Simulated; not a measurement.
# Zn4As, a composed functional: a self-consistent calculation at fixed positions

Program: an electronic-structure code (development build), plane waves with its own PAW datasets. The cell is a known structure type with other elements put in, at an estimated volume. It was generated, and needn't be a real material.

## Input

Lengths are in Å, energies in eV and positions fractional. Keys for the starting density, mixing and convergence are left out.

```yaml
crystal:
  lattice:
    - [0.0, 4.118543, 0.0]
    - [4.118543, 0.0, 0.0]
    - [2.059272, 2.059272, -4.992276]
  atoms:
    - { symbol: Zn, position: [0.75, 0.25, 0.5] }
    - { symbol: Zn, position: [0.25, 0.75, 0.5] }
    - { symbol: Zn, position: [0.38, 0.38, 0.24] }
    - { symbol: Zn, position: [0.62, 0.62, 0.76] }
    - { symbol: As, position: [0.0, 0.0, 0.0] }
kpoints:
  mp_grid: { grid: [5, 5, 4], shift: [0.5, 0.5, 0.5] }
magnetization:
  spin_polarized: false
scf:
  occupations: { method: fermi_dirac }
  lower_state_search: "off"
hamiltonian:
  pseudopotentials: { kind: paw }
  xc: { exchange: { slater: 0.75, rpbe: 0.25 }, correlation: vwn5 }
basis:
  ecutwfc: 420
```

## Result

- Free energy: -17901.2967 eV per cell, -3580.2593 eV per atom (its zero depends on the PAW datasets)
- Energy extrapolated to zero smearing: -17901.2598 eV per cell
- Valence electrons: 63
- k-points at the start of the run: 30
- Spin: not polarised

Electrons near each atom are the smooth valence density's integral over a sphere (radii in Å: Zn 1.40, As 1.40). The spheres may overlap, only waves up to 11 Å⁻¹ are summed, and the values aren't ionic charges.

| Atom | Electrons |
|---|---|
| Zn 1 | 11.41 |
| Zn 2 | 11.41 |
| Zn 3 | 11.46 |
| Zn 4 | 11.46 |
| As 5 | 13.75 |

Long-wave Fourier components of the smooth valence density, as its integral over the cell times exp(-iG·r), in electrons:

| h k l | d, Å | Re | Im |
|---|---|---|---|
| 0 0 1 | 4.992 | -6.70 | 0.00 |
| 0 1 0 | 3.807 | -2.33 | 0.00 |
| 0 1 1 | 3.807 | -2.32 | 0.00 |
| 1 0 0 | 3.807 | -2.33 | 0.00 |
| 1 0 1 | 3.807 | -2.32 | 0.00 |
| 1 1 1 | 2.912 | 9.80 | 0.00 |
| 1 -1 0 | 2.912 | 9.80 | 0.00 |
| 0 1 2 | 2.589 | 18.8 | 0.00 |
| 1 0 2 | 2.589 | 18.8 | 0.00 |
| 0 1 -1 | 2.589 | 18.8 | 0.00 |
| 1 0 -1 | 2.589 | 18.8 | 0.00 |
| 1 1 0 | 2.515 | 24.8 | 0.00 |
| 1 1 2 | 2.515 | 24.8 | 0.00 |
| 1 -1 1 | 2.515 | 24.8 | 0.00 |

This state isn't known to be the ground state.
